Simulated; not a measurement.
# Mn2Sb4Tl2, PBE: a self-consistent calculation at fixed positions

Program: an electronic-structure code (development build), plane waves with its own PAW datasets. The cell is a known structure type with other elements put in, then strained and with its atoms displaced. It was generated, and needn't be a real material.

## Input

Lengths are in Å, energies in eV and positions fractional. Keys for the starting density, mixing and convergence are left out.

```yaml
crystal:
  lattice:
    - [-0.046469, 4.456911, -0.052761]
    - [4.610077, -0.046469, -0.095051]
    - [2.537161, 2.346965, -12.064797]
  atoms:
    - { symbol: Mn, position: [0.822946, 0.241161, 0.486199] }
    - { symbol: Mn, position: [0.240892, 0.727632, 0.499301] }
    - { symbol: Sb, position: [0.522567, 0.962552, 0.000924] }
    - { symbol: Sb, position: [0.003914, 0.481564, 0.979565] }
    - { symbol: Sb, position: [0.326008, 0.323975, 0.359427] }
    - { symbol: Sb, position: [0.695491, 0.719802, 0.62323] }
    - { symbol: Tl, position: [0.105991, 0.126297, 0.77352] }
    - { symbol: Tl, position: [0.856761, 0.869081, 0.218146] }
kpoints:
  mp_grid: { grid: [4, 4, 2], shift: [0.5, 0.5, 0.0] }
magnetization:
  spin_polarized: false
scf:
  occupations: { method: cold, width: 0.1931 }
  lower_state_search: "off"
hamiltonian:
  pseudopotentials: { kind: paw }
  xc: pbe
basis:
  ecutwfc: 420
```

## Result

- Free energy: -56619.5596 eV per cell, -7077.4449 eV per atom (its zero depends on the PAW datasets)
- Energy extrapolated to zero smearing: -56619.5457 eV per cell
- Valence electrons: 116
- k-points at the start of the run: 16
- Spin: not polarised

Electrons near each atom are the smooth valence density's integral over a sphere (radii in Å: Mn 1.40, Sb 1.40, Tl 1.40). The spheres may overlap, only waves up to 11 Å⁻¹ are summed, and the values aren't ionic charges.

| Atom | Electrons |
|---|---|
| Mn 1 | 14.24 |
| Mn 2 | 14.14 |
| Sb 3 | 12.94 |
| Sb 4 | 12.93 |
| Sb 5 | 13.13 |
| Sb 6 | 13.11 |
| Tl 7 | 11.17 |
| Tl 8 | 11.17 |

Long-wave Fourier components of the smooth valence density, as its integral over the cell times exp(-iG·r), in electrons:

| h k l | d, Å | Re | Im |
|---|---|---|---|
| 0 0 1 | 11.980 | -15.6 | -0.51 |
| 0 0 2 | 5.990 | 29.5 | 4.24 |
| 0 1 1 | 4.559 | 4.84 | 1.41 |
| 0 1 0 | 4.488 | 4.48 | 2.45 |
| 1 0 1 | 4.399 | 0.64 | 5.98 |
| 1 0 0 | 4.361 | 10.5 | 2.20 |
| 0 1 2 | 4.065 | 15.5 | -2.47 |
| 0 0 3 | 3.994 | 5.31 | 2.71 |
| 1 0 2 | 3.932 | 17.0 | 3.23 |
| 0 1 -1 | 3.919 | 10.6 | -0.81 |
| 1 0 -1 | 3.851 | 3.17 | -1.80 |
| 0 1 3 | 3.393 | -32.1 | -4.80 |
| 1 0 3 | 3.303 | -34.5 | 0.60 |
| 0 1 -2 | 3.253 | -33.0 | 8.34 |

This state isn't known to be the ground state.
